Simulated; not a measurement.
# O8B4Hg4, LDA: a self-consistent calculation at fixed positions

Program: an electronic-structure code (development build), plane waves with its own PAW datasets. The cell is a known structure type with other elements put in, at an estimated volume. It was generated, and needn't be a real material.

## Input

Lengths are in Å, energies in eV and positions fractional. Keys for the starting density, mixing and convergence are left out.

```yaml
crystal:
  lattice:
    - [6.532152, 0.0, 0.0]
    - [0.0, 4.864987, 0.0]
    - [-3.063219, 0.0, 6.533338]
  atoms:
    - { symbol: O, position: [0.0846, 0.355, 0.2592] }
    - { symbol: O, position: [0.9154, 0.855, 0.2408] }
    - { symbol: O, position: [0.9154, 0.645, 0.7408] }
    - { symbol: O, position: [0.0846, 0.145, 0.7592] }
    - { symbol: B, position: [0.1233, 0.6735, 0.272] }
    - { symbol: B, position: [0.8767, 0.1735, 0.228] }
    - { symbol: B, position: [0.8767, 0.3265, 0.728] }
    - { symbol: B, position: [0.1233, 0.8265, 0.772] }
    - { symbol: O, position: [0.3548, 0.7741, 0.3169] }
    - { symbol: O, position: [0.6452, 0.2741, 0.1831] }
    - { symbol: O, position: [0.6452, 0.2259, 0.6831] }
    - { symbol: O, position: [0.3548, 0.7259, 0.8169] }
    - { symbol: Hg, position: [0.4322, 0.2131, 0.3437] }
    - { symbol: Hg, position: [0.5678, 0.7131, 0.1563] }
    - { symbol: Hg, position: [0.5678, 0.7869, 0.6563] }
    - { symbol: Hg, position: [0.4322, 0.2869, 0.8437] }
kpoints:
  mp_grid: { grid: [3, 4, 3], shift: [0.0, 0.0, 0.0] }
magnetization:
  spin_polarized: false
scf:
  occupations: { method: fermi_dirac }
  lower_state_search: "off"
hamiltonian:
  pseudopotentials: { kind: paw }
  xc: lda
basis:
  ecutwfc: 420
```

## Result

- Free energy: -59123.2267 eV per cell, -3695.2017 eV per atom (its zero depends on the PAW datasets)
- Energy extrapolated to zero smearing: -59123.1833 eV per cell
- Valence electrons: 140
- k-points at the start of the run: 15
- Spin: not polarised

Electrons near each atom are the smooth valence density's integral over a sphere (radii in Å: O 0.95, B 1.15, Hg 1.40). The spheres may overlap, only waves up to 11 Å⁻¹ are summed, and the values aren't ionic charges.

| Atom | Electrons |
|---|---|
| O 1 | 5.75 |
| O 2 | 5.75 |
| O 3 | 5.75 |
| O 4 | 5.75 |
| B 5 | 3.63 |
| B 6 | 3.63 |
| B 7 | 3.63 |
| B 8 | 3.63 |
| O 9 | 5.75 |
| O 10 | 5.75 |
| O 11 | 5.75 |
| O 12 | 5.75 |
| Hg 13 | 18.78 |
| Hg 14 | 18.78 |
| Hg 15 | 18.78 |
| Hg 16 | 18.78 |

Long-wave Fourier components of the smooth valence density, as its integral over the cell times exp(-iG·r), in electrons:

| h k l | d, Å | Re | Im |
|---|---|---|---|
| 1 0 0 | 5.914 | -51.8 | 0.00 |
| 0 1 1 | 3.902 | -7.70 | 0.00 |
| 0 1 -1 | 3.902 | -7.70 | 0.00 |
| 1 1 0 | 3.757 | -12.1 | 0.00 |
| 1 -1 0 | 3.757 | 12.1 | 0.00 |
| 1 1 -1 | 3.719 | 7.02 | 0.00 |
| 1 -1 -1 | 3.719 | 7.02 | 0.00 |
| 1 0 -2 | 3.572 | -28.1 | 0.00 |
| 0 0 2 | 3.267 | -56.1 | 0.00 |
| 2 0 0 | 2.957 | 36.5 | 0.00 |
| 1 1 1 | 2.933 | 7.96 | 0.00 |
| 1 -1 1 | 2.933 | 7.96 | 0.00 |
| 2 0 -2 | 2.885 | 25.5 | 0.00 |
| 1 1 -2 | 2.880 | 33.9 | 0.00 |

This state isn't known to be the ground state.
